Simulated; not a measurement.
# Pr2Ir2AlC, PBE +U: a self-consistent calculation at fixed positions

Program: an electronic-structure code (development build), plane waves with its own PAW datasets. The cell is a known structure type with other elements put in, then strained and with its atoms displaced. It was generated, and needn't be a real material.

## Input

Lengths are in Å, energies in eV and positions fractional. Keys for the starting density, mixing and convergence are left out.

```yaml
crystal:
  lattice:
    - [-2.085938, 2.987726, 4.437428]
    - [4.184217, 0.011679, -0.002313]
    - [2.103234, 2.952254, -4.404825]
  atoms:
    - { symbol: Pr, position: [0.179728, 0.699436, 0.800583] }
    - { symbol: Pr, position: [0.831437, 0.311405, 0.215753] }
    - { symbol: Ir, position: [0.313939, 0.059839, 0.303421] }
    - { symbol: Ir, position: [0.73264, 0.964661, 0.714185] }
    - { symbol: Al, position: [0.520045, 0.492741, 0.471786] }
    - { symbol: C, position: [0.016918, 0.989737, 0.024511] }
kpoints:
  mp_grid: { grid: [4, 5, 4], shift: [0.0, 0.5, 0.5] }
magnetization:
  spin_polarized: true
scf:
  occupations: { method: fermi_dirac }
hamiltonian:
  pseudopotentials: { kind: paw }
  xc: pbe
  hubbard:
    projectors: atomic
    sites:
      - { species: Ir, l: d, u_eff: 1.53 }
      - { species: Pr, l: f, u_eff: 3.96 }
basis:
  ecutwfc: 420
```

## Result

- Free energy: -38525.9533 eV per cell, -6420.9922 eV per atom (its zero depends on the PAW datasets)
- Energy extrapolated to zero smearing: -38525.8915 eV per cell
- Valence electrons: 67
- k-points at the start of the run: 40
- Spin: collinear
- Total spin moment of the cell: about 4.3 μB

Electrons near each atom are the smooth valence density's integral over a sphere (radii in Å: Pr 1.40, Ir 1.40, Al 1.40, C 1.06). The spheres may overlap, only waves up to 11 Å⁻¹ are summed, and the values aren't ionic charges. The spin moments are the program's own, from other spheres that don't overlap.

| Atom | Electrons | Spin moment, μB |
|---|---|---|
| Pr 1 | 10.49 | 1.97 |
| Pr 2 | 10.52 | 1.97 |
| Ir 3 | 16.99 | 0.00 |
| Ir 4 | 16.76 | -0.01 |
| Al 5 | 3.12 | 0.00 |
| C 6 | 4.57 | -0.01 |

Long-wave Fourier components of the smooth valence density, as its integral over the cell times exp(-iG·r), in electrons:

| h k l | d, Å | Re | Im |
|---|---|---|---|
| 1 0 0 | 4.955 | 3.06 | 0.61 |
| 0 0 1 | 4.905 | -1.28 | -0.65 |
| 1 0 -1 | 4.420 | 18.4 | -2.92 |
| 1 -1 -1 | 3.784 | 19.1 | -0.23 |
| 0 1 0 | 3.780 | 19.6 | -1.51 |
| 0 1 1 | 3.430 | -22.1 | 2.76 |
| 1 -1 0 | 3.412 | -8.61 | -0.69 |
| 1 0 1 | 2.970 | -3.23 | 1.97 |
| 1 1 0 | 2.717 | -0.30 | 1.58 |
| 2 -1 -1 | 2.710 | 9.84 | -0.58 |
| 1 -1 -2 | 2.703 | -0.33 | 0.43 |
| 0 1 -1 | 2.691 | 10.4 | 0.56 |
| 2 0 -1 | 2.651 | -10.6 | 1.04 |
| 1 0 -2 | 2.628 | -11.1 | 0.17 |

This state isn't known to be the ground state. An open f shell has many self-consistent states, and a run often ends in a higher one.
